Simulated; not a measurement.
# K2FeF6Na, r2SCAN: a self-consistent calculation at fixed positions

Program: an electronic-structure code (development build), plane waves with its own PAW datasets. The cell is a known structure type with other elements put in, at an estimated volume. It was generated, and needn't be a real material.

## Input

Lengths are in Å, energies in eV and positions fractional. Keys for the starting density, mixing and convergence are left out.

```yaml
crystal:
  lattice:
    - [0.0, 4.243971, 4.243971]
    - [4.243971, 0.0, 4.243971]
    - [4.243971, 4.243971, 0.0]
  atoms:
    - { symbol: K, position: [0.25, 0.25, 0.25] }
    - { symbol: K, position: [0.75, 0.75, 0.75] }
    - { symbol: Fe, position: [0.0, 0.0, 0.0] }
    - { symbol: F, position: [0.7769, 0.2231, 0.2231] }
    - { symbol: F, position: [0.2231, 0.7769, 0.2231] }
    - { symbol: F, position: [0.2231, 0.7769, 0.7769] }
    - { symbol: F, position: [0.7769, 0.2231, 0.7769] }
    - { symbol: F, position: [0.2231, 0.2231, 0.7769] }
    - { symbol: F, position: [0.7769, 0.7769, 0.2231] }
    - { symbol: Na, position: [0.5, 0.5, 0.5] }
kpoints:
  mp_grid: { grid: [4, 4, 4], shift: [0.0, 0.0, 0.0] }
magnetization:
  spin_polarized: false
scf:
  occupations: { method: gaussian, width: 0.0303 }
  lower_state_search: "off"
hamiltonian:
  pseudopotentials: { kind: paw }
  xc: r2scan
basis:
  ecutwfc: 500
```

## Result

- Free energy: -13927.7111 eV per cell, -1392.7711 eV per atom (its zero depends on the PAW datasets)
- Energy extrapolated to zero smearing: -13927.7014 eV per cell
- Valence electrons: 85
- k-points at the start of the run: 8
- Spin: not polarised

Electrons near each atom are the smooth valence density's integral over a sphere (radii in Å: K 1.40, Fe 1.40, F 0.96, Na 1.40). The spheres may overlap, only waves up to 11 Å⁻¹ are summed, and the values aren't ionic charges.

| Atom | Electrons |
|---|---|
| K 1 | 7.80 |
| K 2 | 7.80 |
| Fe 3 | 16.67 |
| F 4 | 6.73 |
| F 5 | 6.73 |
| F 6 | 6.73 |
| F 7 | 6.73 |
| F 8 | 6.73 |
| F 9 | 6.73 |
| Na 10 | 8.30 |

Long-wave Fourier components of the smooth valence density, as its integral over the cell times exp(-iG·r), in electrons:

| h k l | d, Å | Re | Im |
|---|---|---|---|
| 0 0 1 | 4.901 | 12.4 | 0.00 |
| 0 1 0 | 4.901 | 12.4 | 0.00 |
| 1 0 0 | 4.901 | 12.4 | 0.00 |
| 1 1 1 | 4.901 | 12.4 | 0.00 |
| 0 1 1 | 4.244 | 20.9 | 0.00 |
| 1 0 1 | 4.244 | 20.9 | 0.00 |
| 1 1 0 | 4.244 | 20.9 | 0.00 |
| 0 1 -1 | 3.001 | 18.1 | 0.00 |
| 1 0 -1 | 3.001 | 18.1 | 0.00 |
| 1 1 2 | 3.001 | 18.1 | 0.00 |
| 1 2 1 | 3.001 | 18.1 | 0.00 |
| 1 -1 0 | 3.001 | 18.1 | 0.00 |
| 2 1 1 | 3.001 | 18.1 | 0.00 |
| 0 1 2 | 2.559 | 2.48 | 0.00 |

This state isn't known to be the ground state.
